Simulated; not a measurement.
# YOs2B2, r2SCAN0: a self-consistent calculation at fixed positions

Program: an electronic-structure code (development build), plane waves with its own PAW datasets. The cell is a known structure type with other elements put in, at an estimated volume. It was generated, and needn't be a real material.

## Input

Lengths are in Å, energies in eV and positions fractional. Keys for the starting density, mixing and convergence are left out.

```yaml
crystal:
  lattice:
    - [0.0, 3.76553, 0.0]
    - [3.76553, 0.0, 0.0]
    - [1.882765, 1.882765, -4.604639]
  atoms:
    - { symbol: "Y", position: [0.0, 0.0, 0.0] }
    - { symbol: Os, position: [0.75, 0.25, 0.5] }
    - { symbol: Os, position: [0.25, 0.75, 0.5] }
    - { symbol: B, position: [0.375, 0.375, 0.25] }
    - { symbol: B, position: [0.625, 0.625, 0.75] }
kpoints:
  mp_grid: { grid: [3, 3, 2], shift: [0, 0, 0] }
magnetization:
  spin_polarized: false
scf:
  occupations: { method: gaussian, width: 0.0187 }
hamiltonian:
  pseudopotentials: { kind: paw }
  xc: r2scan0
basis:
  ecutwfc: 500
```

## Result

The hybrid ran on the mesh above. Its free energy and density were then corrected to a 5×5×4 mesh, by adding the change that an r2SCAN run showed between the two meshes.

- Free energy: -26961.5430 eV per cell, -5392.3086 eV per atom (its zero depends on the PAW datasets)
- Valence electrons: 49
- k-points at the start of the run: 8
- Spin: not polarised

Electrons near each atom are the smooth valence density's integral over a sphere (radii in Å: Y 1.40, Os 1.40, B 1.15). The spheres may overlap, only waves up to 11 Å⁻¹ are summed, and the values aren't ionic charges.

| Atom | Electrons |
|---|---|
| Y 1 | 9.00 |
| Os 2 | 15.42 |
| Os 3 | 15.42 |
| B 4 | 3.06 |
| B 5 | 3.06 |

Long-wave Fourier components of the smooth valence density, as its integral over the cell times exp(-iG·r), in electrons:

| h k l | d, Å | Re | Im |
|---|---|---|---|
| 0 0 1 | 4.605 | -17.3 | 0.00 |
| 0 1 0 | 3.485 | 3.76 | 0.00 |
| 0 1 1 | 3.485 | 3.76 | 0.00 |
| 1 0 0 | 3.485 | 3.76 | 0.00 |
| 1 0 1 | 3.485 | 3.76 | 0.00 |
| 1 1 1 | 2.663 | -9.10 | 0.00 |
| 1 -1 0 | 2.663 | -9.10 | 0.00 |
| 0 1 2 | 2.379 | 5.04 | 0.00 |
| 0 1 -1 | 2.379 | 5.03 | 0.00 |
| 1 0 2 | 2.379 | 5.04 | 0.00 |
| 1 0 -1 | 2.379 | 5.03 | 0.00 |
| 1 1 0 | 2.305 | 16.6 | 0.00 |
| 1 1 2 | 2.305 | 16.6 | 0.00 |
| 1 -1 1 | 2.305 | 16.6 | 0.00 |

This state isn't known to be the ground state.
